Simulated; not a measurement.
# Cd12Dy, PBE: a self-consistent calculation at fixed positions

Program: an electronic-structure code (development build), plane waves with its own PAW datasets. The cell is disordered. It was generated, and needn't be a real material.

## Input

Lengths are in Å, energies in eV and positions fractional. Keys for the starting density, mixing and convergence are left out.

```yaml
crystal:
  lattice:
    - [7.894275, 0.006981, 0.766119]
    - [0.400457, 5.493083, -0.706072]
    - [-0.120832, -0.62107, 7.111674]
  atoms:
    - { symbol: Cd, position: [0.819311, 0.623352, 0.018297] }
    - { symbol: Cd, position: [0.22173, 0.828592, 0.773013] }
    - { symbol: Cd, position: [0.732797, 0.222543, 0.691184] }
    - { symbol: Cd, position: [0.521809, 0.861258, 0.540433] }
    - { symbol: Cd, position: [0.703242, 0.364713, 0.289659] }
    - { symbol: Cd, position: [0.070799, 0.442073, 0.207722] }
    - { symbol: Cd, position: [0.918225, 0.083608, 0.969369] }
    - { symbol: Cd, position: [0.947879, 0.030701, 0.344876] }
    - { symbol: Cd, position: [0.505051, 0.614061, 0.873985] }
    - { symbol: Cd, position: [0.297163, 0.057237, 0.29757] }
    - { symbol: Cd, position: [0.392543, 0.546341, 0.237961] }
    - { symbol: Cd, position: [0.118388, 0.272753, 0.691204] }
    - { symbol: Dy, position: [0.886944, 0.68292, 0.604487] }
kpoints:
  mp_grid: { grid: [3, 4, 3], shift: [0.0, 0.5, 0.5] }
magnetization:
  spin_polarized: false
scf:
  occupations: { method: fermi_dirac }
  lower_state_search: "off"
hamiltonian:
  pseudopotentials: { kind: paw }
  xc: pbe
basis:
  ecutwfc: 420
```

## Result

- Free energy: -109652.8647 eV per cell, -8434.8357 eV per atom (its zero depends on the PAW datasets)
- Energy extrapolated to zero smearing: -109652.4100 eV per cell
- Valence electrons: 260
- k-points at the start of the run: 18
- Spin: not polarised

Electrons near each atom are the smooth valence density's integral over a sphere (radii in Å: Cd 1.40, Dy 1.40). The spheres may overlap, only waves up to 11 Å⁻¹ are summed, and the values aren't ionic charges.

| Atom | Electrons |
|---|---|
| Cd 1 | 18.88 |
| Cd 2 | 18.83 |
| Cd 3 | 18.92 |
| Cd 4 | 18.82 |
| Cd 5 | 18.88 |
| Cd 6 | 18.90 |
| Cd 7 | 18.98 |
| Cd 8 | 18.92 |
| Cd 9 | 18.81 |
| Cd 10 | 18.75 |
| Cd 11 | 18.88 |
| Cd 12 | 18.78 |
| Dy 13 | 18.02 |

Long-wave Fourier components of the smooth valence density, as its integral over the cell times exp(-iG·r), in electrons:

| h k l | d, Å | Re | Im |
|---|---|---|---|
| 1 0 0 | 7.881 | 25.0 | 15.1 |
| 0 0 1 | 6.943 | -7.50 | -4.04 |
| 1 0 1 | 5.473 | 0.64 | 4.75 |
| 0 1 0 | 5.407 | -8.47 | 0.87 |
| 1 0 -1 | 4.981 | 18.2 | 2.94 |
| 0 1 -1 | 4.809 | -4.96 | -8.84 |
| 1 1 0 | 4.634 | 25.7 | -43.0 |
| 1 -1 0 | 4.302 | 6.82 | 15.3 |
| 1 1 -1 | 4.115 | 13.3 | -4.04 |
| 1 -1 1 | 4.096 | 12.1 | -6.04 |
| 2 0 0 | 3.941 | 1.93 | 23.2 |
| 0 1 1 | 3.873 | -45.7 | 20.5 |
| 1 1 1 | 3.638 | 24.8 | 0.39 |
| 2 0 1 | 3.575 | 23.3 | 7.90 |

This state isn't known to be the ground state.
